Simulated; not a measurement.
# As2Si2Yb, HSE06: a self-consistent calculation at fixed positions

Program: an electronic-structure code (development build), plane waves with its own PAW datasets. The cell is a known structure type with other elements put in, at an estimated volume. It was generated, and needn't be a real material.

## Input

Lengths are in Å, energies in eV and positions fractional. Keys for the starting density, mixing and convergence are left out.

```yaml
crystal:
  lattice:
    - [0.0, 4.31395, 0.0]
    - [4.31395, 0.0, 0.0]
    - [2.156975, 2.156975, -5.185143]
  atoms:
    - { symbol: As, position: [0.75, 0.25, 0.5] }
    - { symbol: As, position: [0.25, 0.75, 0.5] }
    - { symbol: Si, position: [0.375, 0.375, 0.25] }
    - { symbol: Si, position: [0.625, 0.625, 0.75] }
    - { symbol: Yb, position: [0.0, 0.0, 0.0] }
kpoints:
  mp_grid: { grid: [3, 3, 2], shift: [0, 0, 0] }
magnetization:
  spin_polarized: false
scf:
  occupations: { method: fermi_dirac }
hamiltonian:
  pseudopotentials: { kind: paw }
  xc: hse06
basis:
  ecutwfc: 420
```

## Result

The hybrid ran on the mesh above. Its free energy and density were then corrected to a 5×5×4 mesh, by adding the change that a PBE run showed between the two meshes.

- Free energy: -24780.2724 eV per cell, -4956.0545 eV per atom (its zero depends on the PAW datasets)
- Valence electrons: 62
- k-points at the start of the run: 8
- Spin: not polarised

Electrons near each atom are the smooth valence density's integral over a sphere (radii in Å: As 1.40, Si 1.40, Yb 1.40). The spheres may overlap, only waves up to 11 Å⁻¹ are summed, and the values aren't ionic charges.

| Atom | Electrons |
|---|---|
| As 1 | 14.22 |
| As 2 | 14.22 |
| Si 3 | 3.42 |
| Si 4 | 3.42 |
| Yb 5 | 22.06 |

Long-wave Fourier components of the smooth valence density, as its integral over the cell times exp(-iG·r), in electrons:

| h k l | d, Å | Re | Im |
|---|---|---|---|
| 0 0 1 | 5.185 | -5.04 | 0.00 |
| 0 1 0 | 3.983 | 16.1 | 0.00 |
| 0 1 1 | 3.983 | 16.2 | 0.00 |
| 1 0 0 | 3.983 | 16.1 | 0.00 |
| 1 0 1 | 3.983 | 16.2 | 0.00 |
| 1 1 1 | 3.050 | -1.49 | 0.00 |
| 1 -1 0 | 3.050 | -1.46 | 0.00 |
| 0 1 2 | 2.698 | 16.5 | 0.00 |
| 0 1 -1 | 2.698 | 16.5 | 0.00 |
| 1 0 2 | 2.698 | 16.5 | 0.00 |
| 1 0 -1 | 2.698 | 16.5 | 0.00 |
| 1 1 0 | 2.629 | 33.5 | 0.00 |
| 1 1 2 | 2.629 | 33.4 | 0.00 |
| 1 -1 1 | 2.629 | 33.4 | 0.00 |

This state isn't known to be the ground state.
